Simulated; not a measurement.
# Pb2Ti2O6, PBE +U: a self-consistent calculation at fixed positions

Program: an electronic-structure code (development build), plane waves with its own PAW datasets. The cell matches entry 9011192 of the Crystallography Open Database, at 1.015 times its volume per atom.

## Input

Lengths are in Å, energies in eV and positions fractional. Keys for the starting density, mixing and convergence are left out.

```yaml
crystal:
  lattice:
    - [3.92418335, 0.0, 4.17641639]
    - [0.0, 3.92418335, 0.0]
    - [3.92418335, 0.0, -4.17641639]
  atoms:
    - { symbol: Pb, position: [0.0, 0.0, 0.0] }
    - { symbol: Pb, position: [0.5, 0.0, 0.5] }
    - { symbol: Ti, position: [0.0195, 0.5, 0.4805] }
    - { symbol: Ti, position: [0.5195, 0.5, 0.9805] }
    - { symbol: O, position: [0.307, 0.5, 0.193] }
    - { symbol: O, position: [0.807, 0.5, 0.693] }
    - { symbol: O, position: [0.0585, 0.0, 0.4415] }
    - { symbol: O, position: [0.5585, 0.0, 0.9415] }
    - { symbol: O, position: [0.3085, 0.5, 0.6915] }
    - { symbol: O, position: [0.8085, 0.5, 0.1915] }
kpoints:
  mp_grid: { grid: [3, 5, 3], shift: [0.5, 0.0, 0.5] }
magnetization:
  spin_polarized: true
scf:
  occupations: { method: fermi_dirac }
hamiltonian:
  pseudopotentials: { kind: paw }
  xc: pbe
  hubbard:
    projectors: all-electron-ortho-atomic
    sites: [{ species: Ti, l: d, u_eff: 2.87 }]
basis:
  ecutwfc: 420
```

## Result

- Free energy: -32219.9993 eV per cell, -3221.9999 eV per atom (its zero depends on the PAW datasets)
- Energy extrapolated to zero smearing: -32219.9993 eV per cell
- Valence electrons: 88
- k-points at the start of the run: 12
- Spin: collinear, with every site's spin moment under 0.01 μB

Electrons near each atom are the smooth valence density's integral over a sphere (radii in Å: Pb 1.40, Ti 1.40, O 0.95). The spheres may overlap, only waves up to 11 Å⁻¹ are summed, and the values aren't ionic charges.

| Atom | Electrons |
|---|---|
| Pb 1 | 11.83 |
| Pb 2 | 11.83 |
| Ti 3 | 11.89 |
| Ti 4 | 11.89 |
| O 5 | 5.70 |
| O 6 | 5.70 |
| O 7 | 5.71 |
| O 8 | 5.71 |
| O 9 | 5.71 |
| O 10 | 5.71 |

Long-wave Fourier components of the smooth valence density, as its integral over the cell times exp(-iG·r), in electrons:

| h k l | d, Å | Re | Im |
|---|---|---|---|
| 1 0 -1 | 4.176 | -5.31 | 11.3 |
| 0 1 0 | 3.924 | -8.59 | 0.00 |
| 1 0 1 | 3.924 | -8.59 | 0.00 |
| 0 0 2 | 2.860 | 20.9 | -2.40 |
| 1 1 -1 | 2.860 | 20.9 | 2.41 |
| 1 -1 -1 | 2.860 | 20.9 | 2.41 |
| 2 0 0 | 2.860 | 20.9 | 2.40 |
| 1 1 1 | 2.775 | 18.5 | 0.00 |
| 1 -1 1 | 2.775 | 18.5 | 0.00 |
| 2 1 0 | 2.311 | 16.1 | -11.9 |
| 2 -1 0 | 2.311 | 16.1 | -11.9 |
| 0 1 2 | 2.311 | 16.1 | 11.9 |
| 0 1 -2 | 2.311 | 16.1 | -11.9 |
| 2 0 -2 | 2.088 | 20.2 | -24.0 |

This state isn't known to be the ground state.
